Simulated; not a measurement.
# ErRe2Rh2, PBE: a self-consistent calculation at fixed positions

Program: an electronic-structure code (development build), plane waves with its own PAW datasets. The cell is a known structure type with other elements put in, then strained and with its atoms displaced. It was generated, and needn't be a real material.

## Input

Lengths are in Å, energies in eV and positions fractional. Keys for the starting density, mixing and convergence are left out.

```yaml
crystal:
  lattice:
    - [-0.077987, 4.005325, 0.082271]
    - [4.014534, -0.077987, -0.093378]
    - [2.077981, 1.867011, -5.097502]
  atoms:
    - { symbol: Er, position: [0.996067, 0.998874, 0.003105] }
    - { symbol: Re, position: [0.375437, 0.391164, 0.246269] }
    - { symbol: Re, position: [0.622093, 0.616715, 0.758863] }
    - { symbol: Rh, position: [0.753956, 0.259716, 0.499993] }
    - { symbol: Rh, position: [0.235527, 0.748464, 0.508099] }
kpoints:
  mp_grid: { grid: [5, 5, 4], shift: [0.0, 0.5, 0.0] }
magnetization:
  spin_polarized: false
scf:
  occupations: { method: fermi_dirac }
  lower_state_search: "off"
hamiltonian:
  pseudopotentials: { kind: paw }
  xc: pbe
basis:
  ecutwfc: 420
```

## Result

- Free energy: -46626.2098 eV per cell, -9325.2420 eV per atom (its zero depends on the PAW datasets)
- Energy extrapolated to zero smearing: -46625.9172 eV per cell
- Valence electrons: 86
- k-points at the start of the run: 51
- Spin: not polarised

Electrons near each atom are the smooth valence density's integral over a sphere (radii in Å: Er 1.40, Re 1.40, Rh 1.40). The spheres may overlap, only waves up to 11 Å⁻¹ are summed, and the values aren't ionic charges.

| Atom | Electrons |
|---|---|
| Er 1 | 20.13 |
| Re 2 | 14.21 |
| Re 3 | 14.23 |
| Rh 4 | 16.99 |
| Rh 5 | 16.98 |

Long-wave Fourier components of the smooth valence density, as its integral over the cell times exp(-iG·r), in electrons:

| h k l | d, Å | Re | Im |
|---|---|---|---|
| 0 0 1 | 5.085 | -8.92 | 0.34 |
| 0 1 1 | 3.787 | 3.02 | 0.35 |
| 1 0 0 | 3.773 | 3.53 | 0.35 |
| 0 1 0 | 3.676 | 0.38 | 0.51 |
| 1 0 1 | 3.676 | 1.09 | 0.20 |
| 1 -1 0 | 2.887 | 9.26 | -0.46 |
| 1 1 1 | 2.780 | 8.87 | 0.03 |
| 0 1 2 | 2.646 | 23.5 | -1.01 |
| 1 0 -1 | 2.637 | 21.1 | 0.72 |
| 1 -1 -1 | 2.577 | 31.1 | 2.02 |
| 0 0 2 | 2.543 | 17.8 | -1.00 |
| 1 0 2 | 2.539 | 21.8 | -0.40 |
| 0 1 -1 | 2.535 | 22.2 | 0.27 |
| 1 -1 1 | 2.449 | 31.3 | 0.58 |

This state isn't known to be the ground state.
